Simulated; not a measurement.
# O2NaMn, a composed functional: a self-consistent calculation at fixed positions

Program: an electronic-structure code (development build), plane waves with its own PAW datasets. The cell matches entry 1527918 of the Crystallography Open Database, at 1.033 times its volume per atom.

## Input

Lengths are in Å, energies in eV and positions fractional. Keys for the starting density, mixing and convergence are left out.

```yaml
crystal:
  lattice:
    - [0.0, 2.891213, 0.0]
    - [2.845722, -1.445606, 0.0]
    - [-0.575968, 1.445606, -5.373248]
  atoms:
    - { symbol: O, position: [0.278, 0.761, 0.205] }
    - { symbol: O, position: [0.722, 0.239, 0.795] }
    - { symbol: Na, position: [0.5, 0.5, 0.5] }
    - { symbol: Mn, position: [0.0, 0.0, 0.0] }
kpoints:
  mp_grid: { grid: [5, 5, 2], shift: [0, 0, 0] }
magnetization:
  spin_polarized: false
scf:
  occupations: { method: fermi_dirac, width: 0.0246 }
hamiltonian:
  pseudopotentials: { kind: paw }
  xc:
    exchange: pbe
    correlation: pbe
    exx: { coeff: 0.322, omega: 0.337 }
basis:
  ecutwfc: 420
```

## Result

The hybrid ran on the mesh above. Its free energy and density were then corrected to a 7×6×4 mesh, by adding the change that a PBE run showed between the two meshes.

- Free energy: -6517.9341 eV per cell, -1629.4835 eV per atom (its zero depends on the PAW datasets)
- Valence electrons: 36
- k-points at the start of the run: 26
- Spin: not polarised

Electrons near each atom are the smooth valence density's integral over a sphere (radii in Å: O 0.95, Na 1.40, Mn 1.40). The spheres may overlap, only waves up to 11 Å⁻¹ are summed, and the values aren't ionic charges.

| Atom | Electrons |
|---|---|
| O 1 | 5.71 |
| O 2 | 5.71 |
| Na 3 | 8.49 |
| Mn 4 | 14.74 |

Long-wave Fourier components of the smooth valence density, as its integral over the cell times exp(-iG·r), in electrons:

| h k l | d, Å | Re | Im |
|---|---|---|---|
| 0 0 1 | 5.373 | 8.16 | 0.00 |
| 0 1 0 | 2.829 | 3.88 | 0.00 |
| 0 0 2 | 2.687 | 8.82 | 0.00 |
| 0 1 -1 | 2.621 | 7.95 | 0.00 |
| 1 -1 1 | 2.532 | 1.53 | 0.00 |
| 1 0 0 | 2.532 | 1.53 | 0.00 |
| 1 0 1 | 2.477 | 7.38 | 0.00 |
| 1 -1 0 | 2.477 | 7.37 | 0.00 |
| 0 1 1 | 2.400 | 22.1 | 0.00 |
| 1 -1 2 | 2.140 | 19.6 | 0.00 |
| 1 0 -1 | 2.140 | 19.5 | 0.00 |
| 0 1 -2 | 2.061 | -1.40 | 0.00 |
| 1 0 2 | 2.044 | -0.06 | 0.00 |
| 1 -1 -1 | 2.044 | -0.06 | 0.00 |

This state isn't known to be the ground state.
